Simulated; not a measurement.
# Mo2Rb4O8, PBE: a self-consistent calculation at fixed positions

Program: an electronic-structure code (development build), plane waves with its own PAW datasets. The cell is strained, with displaced atoms. It was generated, and needn't be a real material.

## Input

Lengths are in Å, energies in eV and positions fractional. Keys for the starting density, mixing and convergence are left out.

```yaml
crystal:
  lattice:
    - [0.059805, 6.254605, -0.015934]
    - [6.422926, -3.065991, 0.024139]
    - [3.397921, 0.05047, -6.986341]
  atoms:
    - { symbol: Mo, position: [0.173457, 0.347627, 0.771207] }
    - { symbol: Mo, position: [0.823947, 0.648996, 0.228653] }
    - { symbol: Rb, position: [0.513785, 0.033318, 0.762106] }
    - { symbol: Rb, position: [0.494874, 0.975283, 0.235035] }
    - { symbol: O, position: [0.338384, 0.673538, 0.620842] }
    - { symbol: O, position: [0.659831, 0.325783, 0.378529] }
    - { symbol: O, position: [0.089267, 0.169303, 0.644802] }
    - { symbol: O, position: [0.912593, 0.832174, 0.352167] }
    - { symbol: Rb, position: [0.84909, 0.69864, 0.727821] }
    - { symbol: Rb, position: [0.152894, 0.306828, 0.266374] }
    - { symbol: O, position: [0.38266, 0.279086, 0.925031] }
    - { symbol: O, position: [0.091468, 0.709736, 0.076412] }
    - { symbol: O, position: [0.621768, 0.713272, 0.076024] }
    - { symbol: O, position: [0.899505, 0.283108, 0.928701] }
kpoints:
  mp_grid: { grid: [3, 3, 3], shift: [0.5, 0.0, 0.0] }
magnetization:
  spin_polarized: false
scf:
  occupations: { method: fermi_dirac }
  lower_state_search: "off"
hamiltonian:
  pseudopotentials: { kind: paw }
  xc: pbe
basis:
  ecutwfc: 420
```

## Result

- Free energy: -27529.8408 eV per cell, -1966.4172 eV per atom (its zero depends on the PAW datasets)
- Energy extrapolated to zero smearing: -27529.8408 eV per cell
- Valence electrons: 112
- k-points at the start of the run: 14
- Spin: not polarised

Electrons near each atom are the smooth valence density's integral over a sphere (radii in Å: Mo 1.40, Rb 1.40, O 0.95). The spheres may overlap, only waves up to 11 Å⁻¹ are summed, and the values aren't ionic charges.

| Atom | Electrons |
|---|---|
| Mo 1 | 13.55 |
| Mo 2 | 13.77 |
| Rb 3 | 7.48 |
| Rb 4 | 7.49 |
| O 5 | 5.58 |
| O 6 | 5.60 |
| O 7 | 5.67 |
| O 8 | 5.67 |
| Rb 9 | 7.49 |
| Rb 10 | 7.49 |
| O 11 | 5.61 |
| O 12 | 5.65 |
| O 13 | 5.65 |
| O 14 | 5.61 |

Long-wave Fourier components of the smooth valence density, as its integral over the cell times exp(-iG·r), in electrons:

| h k l | d, Å | Re | Im |
|---|---|---|---|
| 0 0 1 | 6.995 | 8.01 | -0.32 |
| 0 1 1 | 5.907 | 14.6 | 0.17 |
| 0 1 0 | 5.809 | -8.76 | -0.58 |
| 1 0 0 | 5.541 | 8.99 | 0.71 |
| 1 -1 0 | 5.473 | 9.46 | -0.38 |
| 1 0 1 | 4.876 | 18.0 | 0.26 |
| 1 -1 -1 | 4.803 | 16.0 | -0.17 |
| 1 0 -1 | 3.954 | -18.9 | 0.40 |
| 1 -1 1 | 3.944 | -18.3 | -0.14 |
| 0 1 2 | 3.819 | 22.5 | 0.34 |
| 0 1 -1 | 3.740 | -19.9 | -0.77 |
| 1 1 1 | 3.556 | -9.30 | 0.17 |
| 0 0 2 | 3.497 | -26.6 | -0.80 |
| 1 -2 -1 | 3.492 | -9.67 | -0.48 |

This state isn't known to be the ground state.
